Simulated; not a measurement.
# Cs4O8Li2Ag2, revPBE: a self-consistent calculation at fixed positions

Program: an electronic-structure code (development build), plane waves with its own PAW datasets. The cell is a known structure type with other elements put in, at an estimated volume. It was generated, and needn't be a real material.

## Input

Lengths are in Å, energies in eV and positions fractional. Keys for the starting density, mixing and convergence are left out.

```yaml
crystal:
  lattice:
    - [6.219191, 0.0, 0.0]
    - [3.109595, -6.22734, 0.0]
    - [0.0, 0.0, -8.307535]
  atoms:
    - { symbol: Cs, position: [0.3936, 0.2128, 0.0489] }
    - { symbol: Cs, position: [0.6064, 0.7872, 0.5489] }
    - { symbol: O, position: [0.3626, 0.2748, 0.4132] }
    - { symbol: O, position: [0.6374, 0.7252, 0.9132] }
    - { symbol: O, position: [0.1024, 0.323, 0.7118] }
    - { symbol: O, position: [0.8976, 0.677, 0.2118] }
    - { symbol: O, position: [0.5746, 0.323, 0.7118] }
    - { symbol: O, position: [0.4254, 0.677, 0.2118] }
    - { symbol: Li, position: [0.8011, 0.3978, 0.8191] }
    - { symbol: Li, position: [0.1989, 0.6022, 0.3191] }
    - { symbol: Cs, position: [0.9317, 0.1366, 0.4074] }
    - { symbol: Cs, position: [0.0683, 0.8634, 0.9074] }
    - { symbol: O, position: [0.1617, 0.6766, 0.5609] }
    - { symbol: O, position: [0.8383, 0.3234, 0.0609] }
    - { symbol: Ag, position: [0.302, 0.396, 0.6059] }
    - { symbol: Ag, position: [0.698, 0.604, 0.1059] }
kpoints:
  mp_grid: { grid: [3, 3, 2], shift: [0.0, 0.0, 0.5] }
magnetization:
  spin_polarized: false
scf:
  occupations: { method: fermi_dirac }
  lower_state_search: "off"
hamiltonian:
  pseudopotentials: { kind: paw }
  xc: revpbe
basis:
  ecutwfc: 420
```

## Result

- Free energy: -42849.1262 eV per cell, -2678.0704 eV per atom (its zero depends on the PAW datasets)
- Energy extrapolated to zero smearing: -42848.8243 eV per cell
- Valence electrons: 128
- k-points at the start of the run: 4
- Spin: not polarised

Electrons near each atom are the smooth valence density's integral over a sphere (radii in Å: Cs 1.40, O 0.95, Li 1.40, Ag 1.40). The spheres may overlap, only waves up to 11 Å⁻¹ are summed, and the values aren't ionic charges.

| Atom | Electrons |
|---|---|
| Cs 1 | 6.71 |
| Cs 2 | 6.71 |
| O 3 | 5.66 |
| O 4 | 5.66 |
| O 5 | 5.67 |
| O 6 | 5.67 |
| O 7 | 5.67 |
| O 8 | 5.67 |
| Li 9 | 3.43 |
| Li 10 | 3.43 |
| Cs 11 | 6.71 |
| Cs 12 | 6.71 |
| O 13 | 5.66 |
| O 14 | 5.66 |
| Ag 15 | 19.96 |
| Ag 16 | 19.96 |

Long-wave Fourier components of the smooth valence density, as its integral over the cell times exp(-iG·r), in electrons:

| h k l | d, Å | Re | Im |
|---|---|---|---|
| 0 1 0 | 6.227 | -36.0 | 0.00 |
| 1 1 0 | 5.564 | -9.84 | 0.00 |
| 1 0 0 | 5.564 | -9.84 | 0.00 |
| 0 1 1 | 4.983 | 16.2 | 15.4 |
| 0 1 -1 | 4.983 | -16.2 | 15.4 |
| 1 1 1 | 4.623 | -15.3 | -30.7 |
| 1 1 -1 | 4.623 | 15.3 | -30.7 |
| 1 0 1 | 4.623 | 15.3 | 30.7 |
| 1 0 -1 | 4.623 | -15.3 | 30.7 |
| 0 0 2 | 4.154 | 9.78 | -29.7 |
| 0 1 2 | 3.456 | 4.40 | 27.7 |
| 0 1 -2 | 3.456 | 4.40 | -27.7 |
| 1 -1 0 | 3.453 | 24.7 | 0.00 |
| 1 2 0 | 3.453 | 24.7 | 0.00 |

This state isn't known to be the ground state.
